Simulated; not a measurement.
# Sb2Cd2Ag2Au, a composed functional: a self-consistent calculation at fixed positions

Program: an electronic-structure code (development build), plane waves with its own PAW datasets. The cell is a crystal's, with a point defect. It was generated, and needn't be a real material.

## Input

Lengths are in Å, energies in eV and positions fractional. Keys for the starting density, mixing and convergence are left out.

```yaml
crystal:
  lattice:
    - [-3.24059, -0.022991, 3.283642]
    - [3.223623, 0.016452, 3.266676]
    - [0.039443, 6.512954, -0.006539]
  atoms:
    - { symbol: Sb, position: [0.999286, 0.003789, 0.005178] }
    - { symbol: Sb, position: [0.498746, 0.505227, 0.504161] }
    - { symbol: Cd, position: [0.001907, 0.007479, 0.488221] }
    - { symbol: Cd, position: [0.502366, 0.503866, 0.998782] }
    - { symbol: Ag, position: [0.997933, 0.49672, 0.249411] }
    - { symbol: Ag, position: [0.501118, 0.000453, 0.751675] }
    - { symbol: Au, position: [0.932393, 0.558879, 0.69317] }
kpoints:
  mp_grid: { grid: [2, 2, 2], shift: [0, 0, 0] }
magnetization:
  spin_polarized: false
scf:
  occupations: { method: fermi_dirac }
hamiltonian:
  pseudopotentials: { kind: paw }
  xc:
    exchange: pbe
    correlation: pbe
    exx: [{ coeff: 0.357, omega: 0.905 }, { coeff: 0.061 }]
basis:
  ecutwfc: 420
```

## Result

The hybrid ran on the mesh above. Its free energy and density were then corrected to a 4×4×3 mesh, by adding the change that a PBE run showed between the two meshes.

- Free energy: -57837.6596 eV per cell, -8262.5228 eV per atom (its zero depends on the PAW datasets)
- Valence electrons: 127
- k-points at the start of the run: 8
- Spin: not polarised

Electrons near each atom are the smooth valence density's integral over a sphere (radii in Å: Sb 1.40, Cd 1.40, Ag 1.40, Au 1.40). The spheres may overlap, only waves up to 11 Å⁻¹ are summed, and the values aren't ionic charges.

| Atom | Electrons |
|---|---|
| Sb 1 | 13.15 |
| Sb 2 | 13.38 |
| Cd 3 | 18.96 |
| Cd 4 | 18.80 |
| Ag 5 | 18.31 |
| Ag 6 | 18.30 |
| Au 7 | 18.24 |

Long-wave Fourier components of the smooth valence density, as its integral over the cell times exp(-iG·r), in electrons:

| h k l | d, Å | Re | Im |
|---|---|---|---|
| 0 0 1 | 6.513 | -5.62 | 14.6 |
| 1 0 0 | 4.613 | 13.9 | 6.62 |
| 0 1 0 | 4.589 | -14.2 | 4.87 |
| 1 0 -1 | 3.782 | -8.91 | 17.6 |
| 0 1 1 | 3.764 | -10.1 | 13.8 |
| 1 0 1 | 3.747 | -19.4 | -20.5 |
| 0 1 -1 | 3.739 | -0.05 | -16.3 |
| 1 1 0 | 3.275 | 7.99 | -2.83 |
| 0 0 2 | 3.256 | 10.9 | -6.87 |
| 1 -1 0 | 3.232 | 11.7 | -7.50 |
| 1 1 -1 | 2.928 | 3.88 | 12.2 |
| 1 1 1 | 2.924 | 3.89 | -11.1 |
| 1 -1 -1 | 2.909 | -5.09 | 10.8 |
| 1 -1 1 | 2.881 | 10.3 | -5.92 |

This state isn't known to be the ground state.
